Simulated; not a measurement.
# Ag2O6Ir2, a composed functional: a self-consistent calculation at fixed positions

Program: an electronic-structure code (development build), plane waves with its own PAW datasets. The cell is a known structure type with other elements put in, at an estimated volume. It was generated, and needn't be a real material.

## Input

Lengths are in Å, energies in eV and positions fractional. Keys for the starting density, mixing and convergence are left out.

```yaml
crystal:
  lattice:
    - [2.616797, 4.532422, 0.0]
    - [-2.616797, 4.532422, 0.0]
    - [0.0, -3.021615, 4.947811]
  atoms:
    - { symbol: Ag, position: [0.14183, 0.14183, 0.42549] }
    - { symbol: Ag, position: [0.85817, 0.85817, 0.57451] }
    - { symbol: O, position: [0.44695, 0.71405, 0.2295] }
    - { symbol: O, position: [0.0685, 0.44695, 0.2295] }
    - { symbol: O, position: [0.71405, 0.0685, 0.2295] }
    - { symbol: O, position: [0.55305, 0.28595, 0.7705] }
    - { symbol: O, position: [0.9315, 0.55305, 0.7705] }
    - { symbol: O, position: [0.28595, 0.9315, 0.7705] }
    - { symbol: Ir, position: [0.35471, 0.35471, 0.06413] }
    - { symbol: Ir, position: [0.64529, 0.64529, 0.93587] }
kpoints:
  mp_grid: { grid: [3, 3, 2], shift: [0, 0, 0] }
magnetization:
  spin_polarized: false
scf:
  occupations: { method: fermi_dirac }
hamiltonian:
  pseudopotentials: { kind: paw }
  xc: { preset: r2scan0, exx: 0.305 }
basis:
  ecutwfc: 500
```

## Result

The hybrid ran on the mesh above. Its free energy and density were then corrected to a 4×4×4 mesh, by adding the change that an r2SCAN run showed between the two meshes.

- Free energy: -42488.1316 eV per cell, -4248.8132 eV per atom (its zero depends on the PAW datasets)
- Valence electrons: 108
- k-points at the start of the run: 10
- Spin: not polarised

Electrons near each atom are the smooth valence density's integral over a sphere (radii in Å: Ag 1.40, O 0.95, Ir 1.40). The spheres may overlap, only waves up to 11 Å⁻¹ are summed, and the values aren't ionic charges.

| Atom | Electrons |
|---|---|
| Ag 1 | 18.14 |
| Ag 2 | 18.14 |
| O 3 | 5.73 |
| O 4 | 5.74 |
| O 5 | 5.73 |
| O 6 | 5.73 |
| O 7 | 5.74 |
| O 8 | 5.73 |
| Ir 9 | 16.52 |
| Ir 10 | 16.52 |

Long-wave Fourier components of the smooth valence density, as its integral over the cell times exp(-iG·r), in electrons:

| h k l | d, Å | Re | Im |
|---|---|---|---|
| 0 0 1 | 4.948 | 0.25 | 0.00 |
| 0 1 0 | 4.335 | 1.08 | 0.00 |
| 1 0 0 | 4.335 | 1.10 | 0.00 |
| 1 1 -1 | 4.335 | 1.09 | 0.00 |
| 0 1 -1 | 3.868 | -14.7 | 0.00 |
| 1 0 -1 | 3.868 | -14.7 | 0.00 |
| 1 1 0 | 3.868 | -14.7 | 0.00 |
| 0 1 1 | 2.871 | -36.9 | 0.00 |
| 1 0 1 | 2.871 | -36.9 | 0.00 |
| 1 1 -2 | 2.871 | -36.8 | 0.00 |
| 1 2 -1 | 2.617 | 28.2 | 0.00 |
| 1 -1 0 | 2.617 | 28.1 | 0.00 |
| 2 1 -1 | 2.617 | 28.2 | 0.00 |
| 0 1 -2 | 2.483 | -1.63 | 0.00 |

This state isn't known to be the ground state.
